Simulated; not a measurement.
# Cl6B2, PBE: a self-consistent calculation at fixed positions

Program: an electronic-structure code (development build), plane waves with its own PAW datasets. The cell is a known structure type with other elements put in, then strained and with its atoms displaced. It was generated, and needn't be a real material.

## Input

Lengths are in Å, energies in eV and positions fractional. Keys for the starting density, mixing and convergence are left out.

```yaml
crystal:
  lattice:
    - [6.210538, 0.036, 0.037182]
    - [-3.074092, 5.177638, 0.143233]
    - [0.039841, 0.200218, 6.670197]
  atoms:
    - { symbol: Cl, position: [0.342161, 0.004563, 0.247576] }
    - { symbol: Cl, position: [0.33616, 0.330264, 0.7688] }
    - { symbol: Cl, position: [0.98756, 0.323463, 0.255811] }
    - { symbol: Cl, position: [0.677332, 0.994934, 0.751863] }
    - { symbol: Cl, position: [0.671426, 0.67991, 0.249362] }
    - { symbol: Cl, position: [0.995292, 0.664695, 0.749051] }
    - { symbol: B, position: [0.336738, 0.674832, 0.25654] }
    - { symbol: B, position: [0.674474, 0.342108, 0.759642] }
kpoints:
  mp_grid: { grid: [4, 4, 3], shift: [0.5, 0.5, 0.0] }
magnetization:
  spin_polarized: false
scf:
  occupations: { method: fermi_dirac, width: 0.0275 }
  lower_state_search: "off"
hamiltonian:
  pseudopotentials: { kind: paw }
  xc: pbe
basis:
  ecutwfc: 420
```

## Result

- Free energy: -6791.6154 eV per cell, -848.9519 eV per atom (its zero depends on the PAW datasets)
- Energy extrapolated to zero smearing: -6791.6154 eV per cell
- Valence electrons: 48
- k-points at the start of the run: 24
- Spin: not polarised

Electrons near each atom are the smooth valence density's integral over a sphere (radii in Å: Cl 1.28, B 1.15). The spheres may overlap, only waves up to 11 Å⁻¹ are summed, and the values aren't ionic charges.

| Atom | Electrons |
|---|---|
| Cl 1 | 6.14 |
| Cl 2 | 6.09 |
| Cl 3 | 6.07 |
| Cl 4 | 6.09 |
| Cl 5 | 6.10 |
| Cl 6 | 6.14 |
| B 7 | 2.29 |
| B 8 | 2.32 |

Long-wave Fourier components of the smooth valence density, as its integral over the cell times exp(-iG·r), in electrons:

| h k l | d, Å | Re | Im |
|---|---|---|---|
| 0 0 1 | 6.660 | 0.69 | -0.04 |
| 1 0 0 | 5.355 | -1.88 | 1.19 |
| 1 -1 0 | 5.302 | -1.71 | 0.36 |
| 0 1 0 | 5.188 | -1.26 | 0.05 |
| 1 0 1 | 4.260 | -3.41 | 0.05 |
| 0 1 1 | 4.220 | 2.69 | -1.18 |
| 1 -1 -1 | 4.192 | -2.60 | -1.00 |
| 1 -1 1 | 4.106 | 3.76 | 0.40 |
| 1 0 -1 | 4.092 | 2.11 | -0.75 |
| 0 1 -1 | 3.977 | -2.70 | 0.22 |
| 0 0 2 | 3.330 | -26.0 | 1.37 |
| 2 -1 0 | 3.105 | -9.28 | 0.22 |
| 1 1 0 | 3.036 | -8.60 | -0.13 |
| 1 -2 0 | 3.007 | -7.46 | 0.36 |

This state isn't known to be the ground state.
